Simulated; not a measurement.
# SSnB2Cl6, PBE: a self-consistent calculation at fixed positions

Program: an electronic-structure code (development build), plane waves with its own PAW datasets. The cell is a crystal's, with a point defect. It was generated, and needn't be a real material.

## Input

Lengths are in Å, energies in eV and positions fractional. Keys for the starting density, mixing and convergence are left out.

```yaml
crystal:
  lattice:
    - [6.368299, 0.041999, 0.027175]
    - [-3.147777, 5.492739, -0.036089]
    - [0.004893, -3.703684, 6.788779]
  atoms:
    - { symbol: S, position: [0.015922, 0.999712, 0.007953] }
    - { symbol: Sn, position: [0.466551, 0.004199, 0.538033] }
    - { symbol: B, position: [0.242629, 0.511353, 0.728757] }
    - { symbol: B, position: [0.710889, 0.480756, 0.255755] }
    - { symbol: Cl, position: [0.551442, 0.500641, 0.754787] }
    - { symbol: Cl, position: [0.268239, 0.806267, 0.718512] }
    - { symbol: Cl, position: [0.951406, 0.185623, 0.752876] }
    - { symbol: Cl, position: [0.490093, 0.559041, 0.287305] }
    - { symbol: Cl, position: [0.751549, 0.219567, 0.257077] }
    - { symbol: Cl, position: [0.062933, 0.83182, 0.258321] }
kpoints:
  mp_grid: { grid: [4, 4, 3], shift: [0.5, 0.5, 0.0] }
magnetization:
  spin_polarized: false
scf:
  occupations: { method: cold, width: 0.063 }
  lower_state_search: "off"
hamiltonian:
  pseudopotentials: { kind: paw }
  xc: pbe
total_charge: -1
basis:
  ecutwfc: 420
```

## Result

- Free energy: -13707.1983 eV per cell, -1370.7198 eV per atom (its zero depends on the PAW datasets)
- Energy extrapolated to zero smearing: -13707.1965 eV per cell
- Valence electrons: 69
- k-points at the start of the run: 24
- Spin: not polarised

Electrons near each atom are the smooth valence density's integral over a sphere (radii in Å: S 1.32, Sn 1.40, B 1.15, Cl 1.28). The spheres may overlap, only waves up to 11 Å⁻¹ are summed, and the values aren't ionic charges.

| Atom | Electrons |
|---|---|
| S 1 | 5.17 |
| Sn 2 | 12.36 |
| B 3 | 2.73 |
| B 4 | 3.11 |
| Cl 5 | 6.24 |
| Cl 6 | 6.48 |
| Cl 7 | 6.18 |
| Cl 8 | 6.44 |
| Cl 9 | 6.31 |
| Cl 10 | 6.17 |

Long-wave Fourier components of the smooth valence density, as its integral over the cell times exp(-iG·r), in electrons:

| h k l | d, Å | Re | Im |
|---|---|---|---|
| 0 0 1 | 6.773 | -9.86 | 2.63 |
| 1 0 0 | 5.355 | -7.55 | -1.92 |
| 0 1 -1 | 5.332 | -6.38 | -3.42 |
| 1 -1 0 | 5.278 | -5.46 | -2.72 |
| 1 0 -1 | 4.861 | 6.54 | 5.50 |
| 1 -1 1 | 4.849 | 7.01 | -0.95 |
| 0 1 0 | 4.829 | 8.60 | 0.98 |
| 1 0 1 | 3.752 | 21.3 | 0.37 |
| 0 1 -2 | 3.751 | 16.5 | 5.90 |
| 1 -1 -1 | 3.705 | 19.2 | 3.97 |
| 0 0 2 | 3.387 | -14.8 | -3.29 |
| 1 -1 2 | 3.283 | -6.12 | 4.42 |
| 1 0 -2 | 3.273 | -0.99 | -5.25 |
| 0 1 1 | 3.259 | -4.14 | 0.89 |

This state isn't known to be the ground state.
